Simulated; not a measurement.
# Ti2O4, a composed functional +U: a self-consistent calculation at fixed positions

Program: an electronic-structure code (development build), plane waves with its own PAW datasets. The cell is strained, with displaced atoms. It was generated, and needn't be a real material.

## Input

Lengths are in Å, energies in eV and positions fractional. Keys for the starting density, mixing and convergence are left out.

```yaml
crystal:
  lattice:
    - [-1.83889791, 1.86315737, 4.64412655]
    - [1.83885897, -1.92908393, 4.67031532]
    - [1.83605616, 1.92624217, -4.67033079]
  atoms:
    - { symbol: Ti, position: [0.00011214, 0.99776251, 0.99793569], spin: 1.0 }
    - { symbol: Ti, position: [0.75366601, 0.24577162, 0.50180875], spin: 1.0 }
    - { symbol: O, position: [0.17808978, 0.18013312, 0.00466734] }
    - { symbol: O, position: [0.9283464, 0.43100058, 0.4999803] }
    - { symbol: O, position: [0.57114417, 0.07466314, 0.49919872] }
    - { symbol: O, position: [0.81479525, 0.81322176, 0.98939856] }
kpoints:
  mp_grid: { grid: [5, 5, 7], shift: [0.5, 0.5, 0.0] }
magnetization:
  spin_polarized: true
scf:
  occupations: { method: fermi_dirac }
hamiltonian:
  pseudopotentials: { kind: paw }
  xc: { exchange: r2scan, correlation: pbesol }
  hubbard: { projectors: atomic, sites: [{ species: Ti, l: d, u_eff: 3.21 }] }
basis:
  ecutwfc: 500
```

## Result

- Free energy: -7292.7848 eV per cell, -1215.4641 eV per atom (its zero depends on the PAW datasets)
- Energy extrapolated to zero smearing: -7292.7848 eV per cell
- Valence electrons: 48
- k-points at the start of the run: 88
- Spin: collinear, with every site's spin moment under 0.01 μB

Electrons near each atom are the smooth valence density's integral over a sphere (radii in Å: Ti 1.40, O 0.95). The spheres may overlap, only waves up to 11 Å⁻¹ are summed, and the values aren't ionic charges.

| Atom | Electrons |
|---|---|
| Ti 1 | 13.33 |
| Ti 2 | 13.37 |
| O 3 | 6.02 |
| O 4 | 6.03 |
| O 5 | 6.04 |
| O 6 | 6.03 |

Long-wave Fourier components of the smooth valence density, as its integral over the cell times exp(-iG·r), in electrons:

| h k l | d, Å | Re | Im |
|---|---|---|---|
| 1 1 -1 | 4.657 | -0.06 | -0.43 |
| 0 1 -1 | 3.527 | 12.2 | 12.4 |
| 1 0 0 | 3.493 | 12.2 | 12.3 |
| 1 0 -1 | 3.418 | 12.2 | -12.2 |
| 0 1 0 | 3.418 | 11.9 | -11.9 |
| 1 -1 0 | 2.640 | 0.01 | 0.07 |
| 0 0 1 | 2.636 | -0.01 | 0.28 |
| 1 2 -2 | 2.418 | -1.10 | 1.51 |
| 2 1 -1 | 2.385 | -1.53 | 1.31 |
| 2 1 -2 | 2.372 | -1.88 | -1.97 |
| 1 2 -1 | 2.372 | -2.12 | -1.94 |
| 2 2 -2 | 2.328 | 7.88 | 0.16 |
| 0 2 -1 | 2.306 | 2.09 | 0.52 |
| 1 1 -2 | 2.304 | 2.44 | 0.15 |

This state isn't known to be the ground state.
